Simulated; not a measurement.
# Ga2Rh2, r2SCAN with spin-orbit coupling: a self-consistent calculation at fixed positions

Program: an electronic-structure code (development build), plane waves with its own PAW datasets. The cell is strained, with displaced atoms. It was generated, and needn't be a real material.

## Input

Lengths are in Å, energies in eV and positions fractional. Keys for the starting density, mixing and convergence are left out.

```yaml
crystal:
  lattice:
    - [6.01408, 0.189654, -0.061915]
    - [0.094827, 3.043023, -0.032169]
    - [-0.030958, -0.032169, 3.025928]
  atoms:
    - { symbol: Ga, position: [0.004873, 0.055752, 0.966441] }
    - { symbol: Ga, position: [0.464765, 0.93476, 0.016977] }
    - { symbol: Rh, position: [0.253701, 0.501479, 0.486425], spin: 1, spin_axis: [-0.01023, -0.01063, 0.99989] }
    - { symbol: Rh, position: [0.70241, 0.553101, 0.544229], spin: 1, spin_axis: [-0.01023, -0.01063, 0.99989] }
kpoints:
  mp_grid: { grid: [3, 6, 6], shift: [0.0, 0.0, 0.0] }
magnetization:
  noncollinear: true
  spin_orbit: true
scf:
  occupations: { method: fermi_dirac }
hamiltonian:
  pseudopotentials: { kind: paw_fr }
  xc: r2scan
basis:
  ecutwfc: 500
```

## Result

- Free energy: -20394.3193 eV per cell, -5098.5798 eV per atom (its zero depends on the PAW datasets)
- Energy extrapolated to zero smearing: -20394.2955 eV per cell
- Valence electrons: 60
- k-points at the start of the run: 108
- Spin: spinor wavefunctions, with every site's spin moment under 0.01 μB

Electrons near each atom are the smooth valence density's integral over a sphere (radii in Å: Ga 1.40, Rh 1.40). The spheres may overlap, only waves up to 11 Å⁻¹ are summed, and the values aren't ionic charges.

| Atom | Electrons |
|---|---|
| Ga 1 | 12.21 |
| Ga 2 | 12.82 |
| Rh 3 | 16.68 |
| Rh 4 | 16.43 |

Long-wave Fourier components of the smooth valence density, as the integral over the cell of the density times exp(-iG·r), in electrons:

| h k l | d, Å | Re | Im |
|---|---|---|---|
| 1 0 0 | 6.004 | -4.53 | -3.56 |
| 0 1 0 | 3.038 | -4.18 | 4.22 |
| 0 0 1 | 3.025 | -3.22 | 3.00 |
| 2 0 0 | 3.002 | -2.37 | -2.25 |
| 1 1 0 | 2.781 | 1.00 | -8.38 |
| 1 0 -1 | 2.723 | 6.67 | -3.26 |
| 1 0 1 | 2.680 | -0.52 | 0.56 |
| 1 -1 0 | 2.645 | 5.52 | 6.15 |
| 2 1 0 | 2.205 | 26.8 | 4.23 |
| 0 1 -1 | 2.166 | 27.5 | -1.40 |
| 2 0 -1 | 2.152 | 25.4 | 6.57 |
| 0 1 1 | 2.122 | 27.3 | -2.46 |
| 2 0 1 | 2.110 | 28.0 | 6.02 |
| 1 1 -1 | 2.076 | -1.91 | -8.97 |

This state isn't known to be the ground state.
